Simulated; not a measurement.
# Ge3ZnIr, r2SCAN: a self-consistent calculation at fixed positions

Program: an electronic-structure code (development build), plane waves with its own PAW datasets. The cell is a known structure type with other elements put in, at an estimated volume. It was generated, and needn't be a real material.

## Input

Lengths are in Å, energies in eV and positions fractional. Keys for the starting density, mixing and convergence are left out.

```yaml
crystal:
  lattice:
    - [0.0, 4.14679424, 0.0]
    - [4.14679424, 0.0, 0.0]
    - [2.07339712, 2.07339712, -4.70378981]
  atoms:
    - { symbol: Ge, position: [0.7702, 0.7702, 0.4596] }
    - { symbol: Zn, position: [0.3361, 0.3361, 0.3278] }
    - { symbol: Ge, position: [0.6008, 0.1008, 0.7984] }
    - { symbol: Ge, position: [0.1008, 0.6008, 0.7984] }
    - { symbol: Ir, position: [0.0, 0.0, 0.0] }
kpoints:
  mp_grid: { grid: [5, 5, 4], shift: [0.0, 0.0, 0.0] }
magnetization:
  spin_polarized: false
scf:
  occupations: { method: fermi_dirac, width: 0.011 }
  lower_state_search: "off"
hamiltonian:
  pseudopotentials: { kind: paw }
  xc: r2scan
basis:
  ecutwfc: 500
```

## Result

- Free energy: -28180.3925 eV per cell, -5636.0785 eV per atom (its zero depends on the PAW datasets)
- Energy extrapolated to zero smearing: -28180.3920 eV per cell
- Valence electrons: 71
- k-points at the start of the run: 33
- Spin: not polarised

Electrons near each atom are the smooth valence density's integral over a sphere (radii in Å: Ge 1.40, Zn 1.40, Ir 1.40). The spheres may overlap, only waves up to 11 Å⁻¹ are summed, and the values aren't ionic charges.

| Atom | Electrons |
|---|---|
| Ge 1 | 13.54 |
| Zn 2 | 10.99 |
| Ge 3 | 13.53 |
| Ge 4 | 13.53 |
| Ir 5 | 16.83 |

Long-wave Fourier components of the smooth valence density, as its integral over the cell times exp(-iG·r), in electrons:

| h k l | d, Å | Re | Im |
|---|---|---|---|
| 0 0 1 | 4.704 | 4.42 | 10.5 |
| 0 1 0 | 3.795 | 8.66 | 2.73 |
| 0 1 1 | 3.795 | 8.66 | -2.73 |
| 1 0 0 | 3.795 | 8.66 | 2.73 |
| 1 0 1 | 3.795 | 8.66 | -2.73 |
| 1 1 1 | 2.932 | 8.51 | 0.00 |
| 1 -1 0 | 2.932 | 8.51 | 0.00 |
| 0 1 2 | 2.501 | 12.5 | 8.44 |
| 0 1 -1 | 2.501 | 12.5 | -8.44 |
| 1 0 2 | 2.501 | 12.5 | 8.44 |
| 1 0 -1 | 2.501 | 12.5 | -8.44 |
| 1 1 0 | 2.488 | -8.90 | 25.2 |
| 1 1 2 | 2.488 | -8.89 | -25.2 |
| 1 -1 1 | 2.488 | -8.89 | -25.2 |

This state isn't known to be the ground state.
